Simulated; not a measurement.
# ZrB, PBE: a self-consistent calculation at fixed positions

Program: an electronic-structure code (development build), plane waves with its own PAW datasets. The cell is a known structure type with other elements put in, at an estimated volume. It was generated, and needn't be a real material.

## Input

Lengths are in Å, energies in eV and positions fractional. Keys for the starting density, mixing and convergence are left out.

```yaml
crystal:
  lattice:
    - [0.0, 2.186499, 2.186499]
    - [2.186499, 0.0, 2.186499]
    - [2.186499, 2.186499, 0.0]
  atoms:
    - { symbol: Zr, position: [0.5, 0.5, 0.5] }
    - { symbol: B, position: [0.0, 0.0, 0.0] }
kpoints:
  mp_grid: { grid: [7, 7, 7], shift: [0.0, 0.0, 0.0] }
magnetization:
  spin_polarized: false
scf:
  occupations: { method: fermi_dirac }
  lower_state_search: "off"
hamiltonian:
  pseudopotentials: { kind: paw }
  xc: pbe
basis:
  ecutwfc: 420
```

## Result

- Free energy: -4338.4332 eV per cell, -2169.2166 eV per atom (its zero depends on the PAW datasets)
- Energy extrapolated to zero smearing: -4338.4168 eV per cell
- Valence electrons: 15
- k-points at the start of the run: 20
- Spin: not polarised

Electrons near each atom are the smooth valence density's integral over a sphere (radii in Å: Zr 1.40, B 1.15). The spheres may overlap, only waves up to 11 Å⁻¹ are summed, and the values aren't ionic charges.

| Atom | Electrons |
|---|---|
| Zr 1 | 11.11 |
| B 2 | 3.46 |

Long-wave Fourier components of the smooth valence density, as its integral over the cell times exp(-iG·r), in electrons:

| h k l | d, Å | Re | Im |
|---|---|---|---|
| 0 0 1 | 2.525 | -3.72 | 0.00 |
| 0 1 0 | 2.525 | -3.72 | 0.00 |
| 1 0 0 | 2.525 | -3.72 | 0.00 |
| 1 1 1 | 2.525 | -3.72 | 0.00 |
| 0 1 1 | 2.187 | 4.51 | 0.00 |
| 1 0 1 | 2.187 | 4.51 | 0.00 |
| 1 1 0 | 2.187 | 4.51 | 0.00 |
| 0 1 -1 | 1.546 | 1.69 | 0.00 |
| 1 0 -1 | 1.546 | 1.69 | 0.00 |
| 1 1 2 | 1.546 | 1.69 | 0.00 |
| 1 2 1 | 1.546 | 1.69 | 0.00 |
| 1 -1 0 | 1.546 | 1.69 | 0.00 |
| 2 1 1 | 1.546 | 1.69 | 0.00 |
| 0 1 2 | 1.319 | -0.80 | 0.00 |

This state isn't known to be the ground state.
